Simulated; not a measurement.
# Cu2Cr2As2, a composed functional: a self-consistent calculation at fixed positions

Program: an electronic-structure code (development build), plane waves with its own PAW datasets. The cell is a known structure type with other elements put in, at an estimated volume. It was generated, and needn't be a real material.

## Input

Lengths are in Å, energies in eV and positions fractional. Keys for the starting density, mixing and convergence are left out.

```yaml
crystal:
  lattice:
    - [0.0, 3.686071, 0.0]
    - [3.686071, 0.0, 0.0]
    - [1.843035, 1.843035, -7.192736]
  atoms:
    - { symbol: Cu, position: [0.32097, 0.32097, 0.35806], spin: 1.0 }
    - { symbol: Cu, position: [0.67903, 0.67903, 0.64194], spin: 1.0 }
    - { symbol: Cr, position: [0.5, 0.0, 0.0], spin: 3.0 }
    - { symbol: Cr, position: [0.0, 0.5, 0.0], spin: 3.0 }
    - { symbol: As, position: [0.13029, 0.13029, 0.73942] }
    - { symbol: As, position: [0.86971, 0.86971, 0.26058] }
kpoints:
  mp_grid: { grid: [5, 5, 3], shift: [0, 0, 0] }
magnetization:
  spin_polarized: true
scf:
  occupations: { method: gaussian, width: 0.011 }
hamiltonian:
  pseudopotentials: { kind: paw }
  xc: { preset: r2scan0, exx: 0.161 }
basis:
  ecutwfc: 500
```

## Result

- Free energy: -29750.6388 eV per cell, -4958.4398 eV per atom (its zero depends on the PAW datasets)
- Energy extrapolated to zero smearing: -29750.6388 eV per cell
- Valence electrons: 96
- k-points at the start of the run: 24
- Spin: collinear
- Total spin moment of the cell: about 0.1 μB

Electrons near each atom are the smooth valence density's integral over a sphere (radii in Å: Cu 1.40, Cr 1.40, As 1.40). The spheres may overlap, only waves up to 11 Å⁻¹ are summed, and the values aren't ionic charges. The spin moments are the program's own, from other spheres that don't overlap.

| Atom | Electrons | Spin moment, μB |
|---|---|---|
| Cu 1 | 18.25 | 0.01 |
| Cu 2 | 18.25 | 0.01 |
| Cr 3 | 13.39 | -3.28 |
| Cr 4 | 13.39 | 3.30 |
| As 5 | 14.21 | 0.01 |
| As 6 | 14.21 | 0.01 |

Long-wave Fourier components of the smooth valence density, as its integral over the cell times exp(-iG·r), in electrons:

| h k l | d, Å | Re | Im |
|---|---|---|---|
| 0 0 1 | 7.193 | 1.30 | 0.00 |
| 0 0 2 | 3.596 | -8.07 | 0.00 |
| 0 1 0 | 3.571 | 1.74 | 0.00 |
| 0 1 1 | 3.571 | 1.73 | 0.00 |
| 1 0 0 | 3.571 | 1.74 | 0.00 |
| 1 0 1 | 3.571 | 1.74 | 0.00 |
| 0 1 -1 | 2.922 | 12.8 | 0.00 |
| 1 0 -1 | 2.922 | 12.8 | 0.00 |
| 0 1 2 | 2.922 | 12.8 | 0.00 |
| 1 0 2 | 2.922 | 12.8 | 0.00 |
| 1 -1 0 | 2.606 | 28.5 | 0.00 |
| 1 1 1 | 2.606 | 28.5 | 0.00 |
| 1 -1 1 | 2.450 | -33.8 | 0.00 |
| 1 -1 -1 | 2.450 | -33.8 | 0.00 |

This state isn't known to be the ground state.
